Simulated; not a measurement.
# H6FeMg2As3Ti2Hf, a composed functional: a self-consistent calculation at fixed positions

Program: an electronic-structure code (development build), plane waves with its own PAW datasets. The cell is a stack of two films. It was generated, and needn't be a real material.

## Input

Lengths are in Å, energies in eV and positions fractional. Keys for the starting density, mixing and convergence are left out.

```yaml
crystal:
  lattice:
    - [4.048639, 0.058786, 0.111471]
    - [-1.161497, -3.820265, 0.024066]
    - [0.323737, -0.170935, 12.208998]
  atoms:
    - { symbol: H, position: [0.443082, 0.747708, 0.089098] }
    - { symbol: H, position: [0.606963, 0.603478, 0.264359] }
    - { symbol: H, position: [0.136925, 0.121171, 0.26313] }
    - { symbol: H, position: [0.983599, 0.317201, 0.09781] }
    - { symbol: H, position: [0.137766, 0.638025, 0.26452] }
    - { symbol: H, position: [0.391592, 0.262327, 0.078902] }
    - { symbol: Fe, position: [0.298775, 0.436611, 0.1639] }
    - { symbol: Mg, position: [0.587949, 0.140577, 0.259408] }
    - { symbol: Mg, position: [0.94364, 0.728837, 0.070859] }
    - { symbol: As, position: [0.350917, 0.715447, 0.70387] }
    - { symbol: As, position: [0.858733, 0.173983, 0.832747] }
    - { symbol: Ti, position: [0.375846, 0.77639, 0.913273] }
    - { symbol: Ti, position: [0.865373, 0.214855, 0.619745] }
    - { symbol: As, position: [0.33533, 0.226492, 0.462139] }
    - { symbol: Hf, position: [0.883106, 0.70733, 0.456687] }
kpoints:
  mp_grid: { grid: [5, 5, 2], shift: [0.5, 0.5, 0.5] }
magnetization:
  spin_polarized: false
scf:
  occupations: { method: fermi_dirac }
  lower_state_search: "off"
hamiltonian:
  pseudopotentials: { kind: paw }
  xc: { exchange: { pbe: 0.39, rpw86: 0.61 }, correlation: lyp }
basis:
  ecutwfc: 420
```

## Result

- Free energy: -43857.2956 eV per cell, -2923.8197 eV per atom (its zero depends on the PAW datasets)
- Energy extrapolated to zero smearing: -43857.1821 eV per cell
- Valence electrons: 137
- k-points at the start of the run: 25
- Spin: not polarised

Electrons near each atom are the smooth valence density's integral over a sphere (radii in Å: H 0.66, Fe 1.40, Mg 1.40, As 1.40, Ti 1.40, Hf 1.40). The spheres may overlap, only waves up to 11 Å⁻¹ are summed, and the values aren't ionic charges.

| Atom | Electrons |
|---|---|
| H 1 | 0.79 |
| H 2 | 0.71 |
| H 3 | 0.72 |
| H 4 | 0.79 |
| H 5 | 0.69 |
| H 6 | 0.84 |
| Fe 7 | 17.05 |
| Mg 8 | 9.29 |
| Mg 9 | 9.27 |
| As 10 | 14.13 |
| As 11 | 14.23 |
| Ti 12 | 10.97 |
| Ti 13 | 11.03 |
| As 14 | 14.64 |
| Hf 15 | 24.26 |

Long-wave Fourier components of the smooth valence density, as its integral over the cell times exp(-iG·r), in electrons:

| h k l | d, Å | Re | Im |
|---|---|---|---|
| 0 0 1 | 12.191 | -15.5 | -1.45 |
| 0 0 2 | 6.096 | 7.52 | 0.28 |
| 0 0 3 | 4.064 | -30.6 | -15.3 |
| 1 0 0 | 3.851 | 5.60 | -3.61 |
| 0 1 0 | 3.802 | -6.52 | 5.22 |
| 1 0 1 | 3.738 | -13.1 | -5.90 |
| 0 1 1 | 3.660 | -6.07 | 13.4 |
| 1 0 -1 | 3.611 | -2.26 | -14.8 |
| 0 1 -1 | 3.599 | 3.91 | -9.85 |
| 1 0 2 | 3.348 | 5.77 | 8.19 |
| 0 1 2 | 3.269 | -5.60 | 31.1 |
| 1 -1 0 | 3.247 | -2.56 | 5.78 |
| 0 1 -2 | 3.184 | 0.98 | 1.82 |
| 1 0 -2 | 3.171 | 30.1 | 5.43 |

This state isn't known to be the ground state.
